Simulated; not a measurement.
# WSr2O6Co, r2SCAN0: a self-consistent calculation at fixed positions

Program: an electronic-structure code (development build), plane waves with its own PAW datasets. The cell is strained, with displaced atoms. It was generated, and needn't be a real material.

## Input

Lengths are in Å, energies in eV and positions fractional. Keys for the starting density, mixing and convergence are left out.

```yaml
crystal:
  lattice:
    - [-0.011831, 3.913847, 3.872116]
    - [3.920416, -0.017604, 3.877889]
    - [3.906917, 3.906121, -0.004105]
  atoms:
    - { symbol: W, position: [0.965191, 0.02001, 0.008011] }
    - { symbol: Sr, position: [0.211816, 0.309072, 0.230511] }
    - { symbol: Sr, position: [0.78697, 0.764169, 0.738087] }
    - { symbol: O, position: [0.763658, 0.260636, 0.230161] }
    - { symbol: O, position: [0.226049, 0.725541, 0.292991] }
    - { symbol: O, position: [0.198381, 0.773325, 0.776993] }
    - { symbol: O, position: [0.788555, 0.215775, 0.741451] }
    - { symbol: O, position: [0.276719, 0.280992, 0.72898] }
    - { symbol: O, position: [0.732399, 0.723409, 0.249103] }
    - { symbol: Co, position: [0.508444, 0.511704, 0.471958] }
kpoints:
  mp_grid: { grid: [2, 2, 2], shift: [0, 0, 0] }
magnetization:
  spin_polarized: false
scf:
  occupations: { method: fermi_dirac }
hamiltonian:
  pseudopotentials: { kind: paw }
  xc: r2scan0
basis:
  ecutwfc: 500
```

## Result

The hybrid ran on the mesh above. Its free energy and density were then corrected to a 4×4×4 mesh, by adding the change that an r2SCAN run showed between the two meshes.

- Free energy: -26046.6410 eV per cell, -2604.6641 eV per atom (its zero depends on the PAW datasets)
- Valence electrons: 87
- k-points at the start of the run: 8
- Spin: not polarised

Electrons near each atom are the smooth valence density's integral over a sphere (radii in Å: W 1.40, Sr 1.40, O 0.95, Co 1.39). The spheres may overlap, only waves up to 11 Å⁻¹ are summed, and the values aren't ionic charges.

| Atom | Electrons |
|---|---|
| W 1 | 13.52 |
| Sr 2 | 8.09 |
| Sr 3 | 8.11 |
| O 4 | 5.88 |
| O 5 | 5.80 |
| O 6 | 5.85 |
| O 7 | 5.92 |
| O 8 | 5.77 |
| O 9 | 5.90 |
| Co 10 | 18.18 |

Long-wave Fourier components of the smooth valence density, as the integral over the cell of the density times exp(-iG·r), in electrons:

| h k l | d, Å | Re | Im |
|---|---|---|---|
| 0 1 0 | 4.523 | -7.63 | 0.41 |
| 1 0 0 | 4.514 | 1.19 | 2.92 |
| 0 0 1 | 4.503 | -4.84 | -2.85 |
| 1 1 1 | 4.496 | -9.06 | -0.22 |
| 0 1 1 | 3.920 | 21.2 | 4.10 |
| 1 0 1 | 3.919 | 21.4 | 5.02 |
| 1 1 0 | 3.877 | 21.3 | 3.79 |
| 1 -1 0 | 2.780 | 17.9 | 4.18 |
| 1 1 2 | 2.762 | 17.8 | 4.16 |
| 0 1 -1 | 2.760 | 17.8 | -8.64 |
| 1 2 1 | 2.757 | 18.1 | -1.01 |
| 1 0 -1 | 2.756 | 17.5 | -1.56 |
| 2 1 1 | 2.753 | 17.8 | 1.75 |
| 1 -1 1 | 2.367 | -3.79 | 0.54 |

This state isn't known to be the ground state. Spin polarisation was switched off, and a magnetic state may lie much lower.
